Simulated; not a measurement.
# ReNbSr2O6, PBE with spin-orbit coupling: a self-consistent calculation at fixed positions

Program: an electronic-structure code (development build), plane waves with its own PAW datasets. The cell is a known structure type with other elements put in, then strained and with its atoms displaced. It was generated, and needn't be a real material.

## Input

Lengths are in Å, energies in eV and positions fractional. Keys for the starting density, mixing and convergence are left out.

```yaml
crystal:
  lattice:
    - [-0.029475, 4.189912, 4.21436]
    - [3.955834, -0.074101, 4.258986]
    - [3.860289, 4.138992, 0.021445]
  atoms:
    - { symbol: Re, position: [0.00916, 0.007785, 0.997817] }
    - { symbol: Nb, position: [0.488157, 0.500836, 0.502582] }
    - { symbol: Sr, position: [0.268942, 0.257795, 0.215864] }
    - { symbol: Sr, position: [0.75736, 0.750602, 0.760921] }
    - { symbol: O, position: [0.747125, 0.247625, 0.254931] }
    - { symbol: O, position: [0.250376, 0.743886, 0.265165] }
    - { symbol: O, position: [0.260055, 0.752176, 0.752869] }
    - { symbol: O, position: [0.750088, 0.242935, 0.752707] }
    - { symbol: O, position: [0.260997, 0.242629, 0.739078] }
    - { symbol: O, position: [0.748844, 0.736512, 0.254441] }
kpoints:
  mp_grid: { grid: [4, 4, 4], shift: [0.0, 0.5, 0.0] }
magnetization:
  noncollinear: true
  spin_orbit: true
scf:
  occupations: { method: fermi_dirac }
hamiltonian:
  pseudopotentials: { kind: paw_fr }
  xc: pbe
basis:
  ecutwfc: 420
```

## Result

- Free energy: -25951.3707 eV per cell, -2595.1371 eV per atom (its zero depends on the PAW datasets)
- Energy extrapolated to zero smearing: -25951.3075 eV per cell
- Valence electrons: 84
- k-points at the start of the run: 32
- Spin: spinor wavefunctions, with every site's spin moment under 0.01 μB

Electrons near each atom are the smooth valence density's integral over a sphere (radii in Å: Re 1.40, Nb 1.40, Sr 1.40, O 0.95). The spheres may overlap, only waves up to 11 Å⁻¹ are summed, and the values aren't ionic charges.

| Atom | Electrons |
|---|---|
| Re 1 | 13.91 |
| Nb 2 | 11.88 |
| Sr 3 | 7.98 |
| Sr 4 | 7.97 |
| O 5 | 5.77 |
| O 6 | 5.69 |
| O 7 | 5.77 |
| O 8 | 5.65 |
| O 9 | 5.70 |
| O 10 | 5.64 |

Long-wave Fourier components of the smooth valence density, as its integral over the cell times exp(-iG·r), in electrons:

| h k l | d, Å | Re | Im |
|---|---|---|---|
| 0 1 0 | 4.830 | 1.49 | -0.50 |
| 1 0 0 | 4.760 | 0.47 | -1.24 |
| 1 1 1 | 4.713 | 0.60 | -1.46 |
| 0 0 1 | 4.677 | 2.74 | 0.45 |
| 1 1 0 | 4.226 | 17.4 | 0.71 |
| 1 0 1 | 4.200 | 17.4 | 0.17 |
| 0 1 1 | 3.921 | 17.0 | -0.13 |
| 0 1 -1 | 2.986 | 14.8 | -2.42 |
| 2 1 1 | 2.971 | 14.5 | -2.12 |
| 1 -1 0 | 2.911 | 14.4 | -0.31 |
| 1 2 1 | 2.898 | 14.3 | -1.80 |
| 1 0 -1 | 2.851 | 13.7 | -0.40 |
| 1 1 2 | 2.823 | 13.5 | 1.83 |
| 1 2 0 | 2.551 | 2.98 | -1.45 |

A later search on this cell and these settings reached a state 1.0 meV per atom lower, so the state above isn't the ground state.
